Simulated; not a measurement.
# Au3Sc, r2SCAN: a self-consistent calculation at fixed positions

Program: an electronic-structure code (development build), plane waves with its own PAW datasets. The cell is a known structure type with other elements put in, at an estimated volume. It was generated, and needn't be a real material.

## Input

Lengths are in Å, energies in eV and positions fractional. Keys for the starting density, mixing and convergence are left out.

```yaml
crystal:
  lattice:
    - [4.203205, 0.0, 0.0]
    - [0.0, 4.203205, 0.0]
    - [0.0, 0.0, 4.203205]
  atoms:
    - { symbol: Au, position: [0.0, 0.5, 0.5] }
    - { symbol: Au, position: [0.5, 0.0, 0.5] }
    - { symbol: Au, position: [0.5, 0.5, 0.0] }
    - { symbol: Sc, position: [0.0, 0.0, 0.0] }
kpoints:
  mp_grid: { grid: [4, 4, 4], shift: [0.5, 0.5, 0.5] }
magnetization:
  spin_polarized: false
scf:
  occupations: { method: fermi_dirac }
  lower_state_search: "off"
hamiltonian:
  pseudopotentials: { kind: paw }
  xc: r2scan
basis:
  ecutwfc: 500
```

## Result

- Free energy: -41632.9796 eV per cell, -10408.2449 eV per atom (its zero depends on the PAW datasets)
- Energy extrapolated to zero smearing: -41632.9050 eV per cell
- Valence electrons: 68
- k-points at the start of the run: 4
- Spin: not polarised

Electrons near each atom are the smooth valence density's integral over a sphere (radii in Å: Au 1.40, Sc 1.40). The spheres may overlap, only waves up to 11 Å⁻¹ are summed, and the values aren't ionic charges.

| Atom | Electrons |
|---|---|
| Au 1 | 17.89 |
| Au 2 | 17.89 |
| Au 3 | 17.89 |
| Sc 4 | 9.38 |

Long-wave Fourier components of the smooth valence density, as the integral over the cell of the density times exp(-iG·r), in electrons:

| h k l | d, Å | Re | Im |
|---|---|---|---|
| 0 0 1 | 4.203 | -6.84 | 0.00 |
| 0 1 0 | 4.203 | -6.84 | 0.00 |
| 1 0 0 | 4.203 | -6.84 | 0.00 |
| 0 1 1 | 2.972 | -5.47 | 0.00 |
| 0 1 -1 | 2.972 | -5.47 | 0.00 |
| 1 0 1 | 2.972 | -5.47 | 0.00 |
| 1 0 -1 | 2.972 | -5.47 | 0.00 |
| 1 1 0 | 2.972 | -5.47 | 0.00 |
| 1 -1 0 | 2.972 | -5.47 | 0.00 |
| 1 1 1 | 2.427 | 33.1 | 0.00 |
| 1 1 -1 | 2.427 | 33.1 | 0.00 |
| 1 -1 1 | 2.427 | 33.1 | 0.00 |
| 1 -1 -1 | 2.427 | 33.1 | 0.00 |
| 0 0 2 | 2.102 | 27.3 | 0.00 |

This state isn't known to be the ground state.
